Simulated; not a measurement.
# Ru2PdZr3Si3, PBE: a self-consistent calculation at fixed positions

Program: an electronic-structure code (development build), plane waves with its own PAW datasets. The cell is a crystal's, with a point defect. It was generated, and needn't be a real material.

## Input

Lengths are in Å, energies in eV and positions fractional. Keys for the starting density, mixing and convergence are left out.

```yaml
crystal:
  lattice:
    - [3.53075, 6.0247, 0.019763]
    - [-3.210847, 5.840004, -0.08156]
    - [0.055661, -0.0196, 3.858814]
  atoms:
    - { symbol: Ru, position: [0.243053, 0.771121, 0.977275] }
    - { symbol: Pd, position: [0.74915, 0.038645, 0.976282] }
    - { symbol: Ru, position: [0.951074, 0.304111, 0.020699] }
    - { symbol: Zr, position: [0.615233, 0.430005, 0.410486] }
    - { symbol: Zr, position: [0.418046, 0.00174, 0.52036] }
    - { symbol: Zr, position: [0.003573, 0.579611, 0.486619] }
    - { symbol: Si, position: [0.015913, 0.985964, 0.498045] }
    - { symbol: Si, position: [0.293738, 0.326069, 0.965093] }
    - { symbol: Si, position: [0.668413, 0.678238, 0.98061] }
kpoints:
  mp_grid: { grid: [3, 3, 5], shift: [0.0, 0.0, 0.0] }
magnetization:
  spin_polarized: false
scf:
  occupations: { method: fermi_dirac }
  lower_state_search: "off"
hamiltonian:
  pseudopotentials: { kind: paw }
  xc: pbe
basis:
  ecutwfc: 420
```

## Result

- Free energy: -33195.3135 eV per cell, -3688.3682 eV per atom (its zero depends on the PAW datasets)
- Energy extrapolated to zero smearing: -33195.2312 eV per cell
- Valence electrons: 98
- k-points at the start of the run: 23
- Spin: not polarised

Electrons near each atom are the smooth valence density's integral over a sphere (radii in Å: Ru 1.40, Pd 1.40, Zr 1.40, Si 1.40). The spheres may overlap, only waves up to 11 Å⁻¹ are summed, and the values aren't ionic charges.

| Atom | Electrons |
|---|---|
| Ru 1 | 15.14 |
| Pd 2 | 17.41 |
| Ru 3 | 15.50 |
| Zr 4 | 10.15 |
| Zr 5 | 10.08 |
| Zr 6 | 10.11 |
| Si 7 | 3.70 |
| Si 8 | 3.65 |
| Si 9 | 3.91 |

Long-wave Fourier components of the smooth valence density, as its integral over the cell times exp(-iG·r), in electrons:

| h k l | d, Å | Re | Im |
|---|---|---|---|
| 1 0 0 | 5.996 | 8.46 | 7.14 |
| 1 1 0 | 5.926 | 8.62 | -2.73 |
| 0 1 0 | 5.721 | 5.28 | -2.42 |
| 0 0 1 | 3.857 | 17.0 | -0.90 |
| 2 1 0 | 3.491 | -11.5 | -2.56 |
| 1 -1 0 | 3.366 | -24.9 | 6.43 |
| 1 2 0 | 3.329 | -6.40 | 16.0 |
| 1 0 1 | 3.275 | 14.0 | 4.74 |
| 1 1 -1 | 3.250 | 19.1 | 3.91 |
| 0 1 -1 | 3.245 | 14.8 | -9.93 |
| 1 1 1 | 3.216 | 12.2 | -0.04 |
| 1 0 -1 | 3.214 | 8.06 | 4.94 |
| 0 1 1 | 3.153 | 7.97 | 3.33 |
| 2 0 0 | 2.998 | -4.36 | 2.97 |

This state isn't known to be the ground state.
